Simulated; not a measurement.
# Y3As4, PBE: a self-consistent calculation at fixed positions

Program: an electronic-structure code (development build), plane waves with its own PAW datasets. The cell is a crystal's, with a point defect. It was generated, and needn't be a real material.

## Input

Lengths are in Å, energies in eV and positions fractional. Keys for the starting density, mixing and convergence are left out.

```yaml
crystal:
  lattice:
    - [-2.886069, 2.708774, 5.627843]
    - [2.792083, -2.947865, 5.700396]
    - [2.918907, 2.90815, -0.083269]
  atoms:
    - { symbol: "Y", position: [0.255323, 0.237275, 0.983492] }
    - { symbol: "Y", position: [0.254587, 0.761346, 0.521865] }
    - { symbol: "Y", position: [0.761174, 0.246123, 0.492303] }
    - { symbol: As, position: [0.998712, 0.99138, 0.026393] }
    - { symbol: As, position: [0.006875, 0.497123, 0.499984] }
    - { symbol: As, position: [0.503494, 0.009754, 0.478628] }
    - { symbol: As, position: [0.51258, 0.506088, 0.973983] }
kpoints:
  mp_grid: { grid: [3, 3, 5], shift: [0.5, 0.5, 0.5] }
magnetization:
  spin_polarized: false
scf:
  occupations: { method: gaussian, width: 0.0224 }
  lower_state_search: "off"
hamiltonian:
  pseudopotentials: { kind: paw }
  xc: pbe
basis:
  ecutwfc: 420
```

## Result

- Free energy: -30976.6172 eV per cell, -4425.2310 eV per atom (its zero depends on the PAW datasets)
- Energy extrapolated to zero smearing: -30976.6165 eV per cell
- Valence electrons: 93
- k-points at the start of the run: 23
- Spin: not polarised

Electrons near each atom are the smooth valence density's integral over a sphere (radii in Å: Y 1.40, As 1.40). The spheres may overlap, only waves up to 11 Å⁻¹ are summed, and the values aren't ionic charges.

| Atom | Electrons |
|---|---|
| Y 1 | 8.95 |
| Y 2 | 8.90 |
| Y 3 | 8.93 |
| As 4 | 14.17 |
| As 5 | 13.97 |
| As 6 | 14.06 |
| As 7 | 14.07 |

Long-wave Fourier components of the smooth valence density, as its integral over the cell times exp(-iG·r), in electrons:

| h k l | d, Å | Re | Im |
|---|---|---|---|
| 0 1 0 | 6.598 | 1.58 | -8.90 |
| 1 0 0 | 6.485 | 0.10 | -8.12 |
| 1 1 0 | 5.660 | 8.40 | -0.94 |
| 0 0 1 | 4.118 | -7.16 | -0.28 |
| 1 -1 0 | 4.007 | -6.80 | -1.21 |
| 0 1 -1 | 3.526 | 0.61 | 0.97 |
| 1 0 -1 | 3.519 | -2.16 | -2.68 |
| 0 1 1 | 3.462 | -0.55 | -9.02 |
| 1 2 0 | 3.438 | 0.28 | 10.3 |
| 1 0 1 | 3.434 | 1.18 | -7.01 |
| 1 1 -1 | 3.397 | 24.7 | -2.49 |
| 2 1 0 | 3.390 | 0.02 | 8.38 |
| 0 2 0 | 3.299 | 25.3 | -0.98 |
| 1 1 1 | 3.267 | 25.4 | 0.14 |

This state isn't known to be the ground state.
